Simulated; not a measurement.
# Os2IrLi, r2SCANh: a self-consistent calculation at fixed positions

Program: an electronic-structure code (development build), plane waves with its own PAW datasets. The cell is a known structure type with other elements put in, then strained and with its atoms displaced. It was generated, and needn't be a real material.

## Input

Lengths are in Å, energies in eV and positions fractional. Keys for the starting density, mixing and convergence are left out.

```yaml
crystal:
  lattice:
    - [-0.020027, 2.860808, 2.998012]
    - [2.943733, -0.010228, 2.988213]
    - [2.926545, 2.833822, 0.006959]
  atoms:
    - { symbol: Os, position: [0.246489, 0.270968, 0.232404] }
    - { symbol: Os, position: [0.743094, 0.777701, 0.75681] }
    - { symbol: Ir, position: [0.023104, 0.023072, 0.949118] }
    - { symbol: Li, position: [0.404734, 0.490441, 0.568988] }
kpoints:
  mp_grid: { grid: [3, 3, 3], shift: [0, 0, 0] }
magnetization:
  spin_polarized: false
scf:
  occupations: { method: fermi_dirac, width: 0.0573 }
hamiltonian:
  pseudopotentials: { kind: paw }
  xc: r2scanh
basis:
  ecutwfc: 500
```

## Result

The hybrid ran on the mesh above. Its free energy and density were then corrected to a 5×5×5 mesh, by adding the change that an r2SCAN run showed between the two meshes.

- Free energy: -34941.3132 eV per cell, -8735.3283 eV per atom (its zero depends on the PAW datasets)
- Valence electrons: 52
- k-points at the start of the run: 14
- Spin: not polarised

Electrons near each atom are the smooth valence density's integral over a sphere (radii in Å: Os 1.40, Ir 1.40, Li 1.40). The spheres may overlap, only waves up to 11 Å⁻¹ are summed, and the values aren't ionic charges.

| Atom | Electrons |
|---|---|
| Os 1 | 15.21 |
| Os 2 | 15.22 |
| Ir 3 | 16.69 |
| Li 4 | 4.29 |

Long-wave Fourier components of the smooth valence density, as its integral over the cell times exp(-iG·r), in electrons:

| h k l | d, Å | Re | Im |
|---|---|---|---|
| 1 0 0 | 3.402 | 9.03 | -2.78 |
| 0 1 0 | 3.387 | 9.29 | -1.78 |
| 1 1 1 | 3.371 | 7.21 | 0.00 |
| 0 0 1 | 3.360 | 10.1 | 4.38 |
| 1 1 0 | 2.990 | -7.03 | 0.54 |
| 0 1 1 | 2.945 | -6.26 | 3.13 |
| 1 0 1 | 2.852 | -6.02 | 0.82 |
| 1 0 -1 | 2.099 | 17.3 | -1.48 |
| 1 2 1 | 2.097 | 18.2 | -2.88 |
| 2 1 1 | 2.070 | 17.7 | -0.17 |
| 1 -1 0 | 2.062 | 17.8 | 2.74 |
| 0 1 -1 | 2.058 | 17.1 | -3.94 |
| 1 1 2 | 2.036 | 17.2 | 1.14 |
| 2 1 0 | 1.798 | 3.62 | -3.22 |

This state isn't known to be the ground state.
